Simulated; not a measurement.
# B2Ru2Er, PBE: a self-consistent calculation at fixed positions

Program: an electronic-structure code (development build), plane waves with its own PAW datasets. The cell is a known structure type with other elements put in, then strained and with its atoms displaced. It was generated, and needn't be a real material.

## Input

Lengths are in Å, energies in eV and positions fractional. Keys for the starting density, mixing and convergence are left out.

```yaml
crystal:
  lattice:
    - [-0.034191, 3.690762, 0.03305]
    - [3.888917, -0.034191, 0.010006]
    - [1.915169, 1.788008, -4.544133]
  atoms:
    - { symbol: B, position: [0.36308, 0.364583, 0.251357] }
    - { symbol: B, position: [0.610702, 0.629885, 0.752954] }
    - { symbol: Ru, position: [0.732444, 0.246459, 0.513294] }
    - { symbol: Ru, position: [0.265717, 0.758481, 0.504774] }
    - { symbol: Er, position: [0.999543, 0.983354, 0.009793] }
kpoints:
  mp_grid: { grid: [5, 5, 4], shift: [0.0, 0.5, 0.0] }
magnetization:
  spin_polarized: false
scf:
  occupations: { method: fermi_dirac }
  lower_state_search: "off"
hamiltonian:
  pseudopotentials: { kind: paw }
  xc: pbe
basis:
  ecutwfc: 420
```

## Result

- Free energy: -24156.8057 eV per cell, -4831.3611 eV per atom (its zero depends on the PAW datasets)
- Energy extrapolated to zero smearing: -24156.5176 eV per cell
- Valence electrons: 60
- k-points at the start of the run: 51
- Spin: not polarised

Electrons near each atom are the smooth valence density's integral over a sphere (radii in Å: B 1.15, Ru 1.40, Er 1.40). The spheres may overlap, only waves up to 11 Å⁻¹ are summed, and the values aren't ionic charges.

| Atom | Electrons |
|---|---|
| B 1 | 2.87 |
| B 2 | 2.97 |
| Ru 3 | 15.59 |
| Ru 4 | 15.62 |
| Er 5 | 20.14 |

Long-wave Fourier components of the smooth valence density, as its integral over the cell times exp(-iG·r), in electrons:

| h k l | d, Å | Re | Im |
|---|---|---|---|
| 0 0 1 | 4.565 | -7.48 | 0.34 |
| 0 1 0 | 3.585 | 14.5 | 1.64 |
| 0 1 1 | 3.570 | 13.2 | 0.71 |
| 1 0 0 | 3.442 | 11.2 | -0.17 |
| 1 0 1 | 3.400 | 15.0 | -1.17 |
| 1 -1 0 | 2.701 | -1.65 | -1.59 |
| 1 1 1 | 2.653 | -1.42 | 1.96 |
| 0 1 -1 | 2.403 | 12.5 | 2.03 |
| 0 1 2 | 2.390 | 13.2 | -0.21 |
| 1 0 -1 | 2.369 | 15.3 | 1.02 |
| 1 -1 -1 | 2.334 | 26.5 | 0.64 |
| 1 0 2 | 2.328 | 12.3 | -1.29 |
| 1 -1 1 | 2.315 | 25.9 | -2.44 |
| 1 1 0 | 2.310 | 25.9 | 1.10 |

This state isn't known to be the ground state.
